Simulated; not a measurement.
# F12Ag2Pd2, r2SCAN: a self-consistent calculation at fixed positions

Program: an electronic-structure code (development build), plane waves with its own PAW datasets. The cell is strained, with displaced atoms. It was generated, and needn't be a real material.

## Input

Lengths are in Å, energies in eV and positions fractional. Keys for the starting density, mixing and convergence are left out.

```yaml
crystal:
  lattice:
    - [2.447104, 4.312585, -0.019988]
    - [-4.9939, -0.05691, 0.038551]
    - [-2.341417, -1.28324, 9.603972]
  atoms:
    - { symbol: F, position: [0.353874, 0.997967, 0.127116] }
    - { symbol: F, position: [0.612678, 0.096025, 0.872683] }
    - { symbol: F, position: [0.011922, 0.474813, 0.356851] }
    - { symbol: F, position: [0.945762, 0.542793, 0.629484] }
    - { symbol: Ag, position: [0.507569, 0.544194, 0.491207] }
    - { symbol: F, position: [0.742679, 0.869142, 0.374847] }
    - { symbol: F, position: [0.223956, 0.096906, 0.632614] }
    - { symbol: Ag, position: [0.031031, 0.024512, 0.996306] }
    - { symbol: F, position: [0.383224, 0.169515, 0.357493] }
    - { symbol: F, position: [0.535372, 0.816704, 0.628073] }
    - { symbol: F, position: [0.975714, 0.224762, 0.115938] }
    - { symbol: F, position: [0.950311, 0.717235, 0.873271] }
    - { symbol: F, position: [0.632773, 0.550847, 0.108331] }
    - { symbol: F, position: [0.350608, 0.478735, 0.868149] }
    - { symbol: Pd, position: [0.684646, 0.19471, 0.262985] }
    - { symbol: Pd, position: [0.241991, 0.738795, 0.77053] }
kpoints:
  mp_grid: { grid: [4, 4, 2], shift: [0.0, 0.0, 0.5] }
magnetization:
  spin_polarized: false
scf:
  occupations: { method: fermi_dirac, width: 0.0135 }
  lower_state_search: "off"
hamiltonian:
  pseudopotentials: { kind: paw }
  xc: r2scan
basis:
  ecutwfc: 500
```

## Result

- Free energy: -38878.3031 eV per cell, -2429.8939 eV per atom (its zero depends on the PAW datasets)
- Energy extrapolated to zero smearing: -38878.2995 eV per cell
- Valence electrons: 158
- k-points at the start of the run: 16
- Spin: not polarised

Electrons near each atom are the smooth valence density's integral over a sphere (radii in Å: F 0.96, Ag 1.40, Pd 1.40). The spheres may overlap, only waves up to 11 Å⁻¹ are summed, and the values aren't ionic charges.

| Atom | Electrons |
|---|---|
| F 1 | 6.85 |
| F 2 | 6.64 |
| F 3 | 6.79 |
| F 4 | 6.73 |
| Ag 5 | 18.29 |
| F 6 | 6.88 |
| F 7 | 6.69 |
| Ag 8 | 18.43 |
| F 9 | 6.69 |
| F 10 | 6.66 |
| F 11 | 6.71 |
| F 12 | 6.73 |
| F 13 | 6.63 |
| F 14 | 6.91 |
| Pd 15 | 18.23 |
| Pd 16 | 18.48 |

Long-wave Fourier components of the smooth valence density, as the integral over the cell of the density times exp(-iG·r), in electrons:

| h k l | d, Å | Re | Im |
|---|---|---|---|
| 0 0 1 | 9.585 | 2.78 | -0.13 |
| 0 0 2 | 4.793 | -0.20 | 8.12 |
| 0 1 0 | 4.266 | 5.80 | 2.05 |
| 1 -1 -1 | 4.257 | 2.21 | -2.23 |
| 1 0 0 | 4.248 | -7.35 | -2.86 |
| 1 -1 0 | 4.149 | 0.08 | -2.72 |
| 0 1 1 | 4.136 | -9.11 | -13.9 |
| 1 0 -1 | 4.086 | -2.68 | -10.6 |
| 1 0 1 | 3.709 | 51.2 | 1.74 |
| 0 1 -1 | 3.695 | 56.5 | -0.42 |
| 1 -1 -2 | 3.675 | 57.2 | 8.62 |
| 1 -1 1 | 3.476 | 1.01 | -7.02 |
| 0 1 2 | 3.457 | -5.12 | -1.95 |
| 1 0 -2 | 3.407 | 6.79 | 3.19 |

This state isn't known to be the ground state.
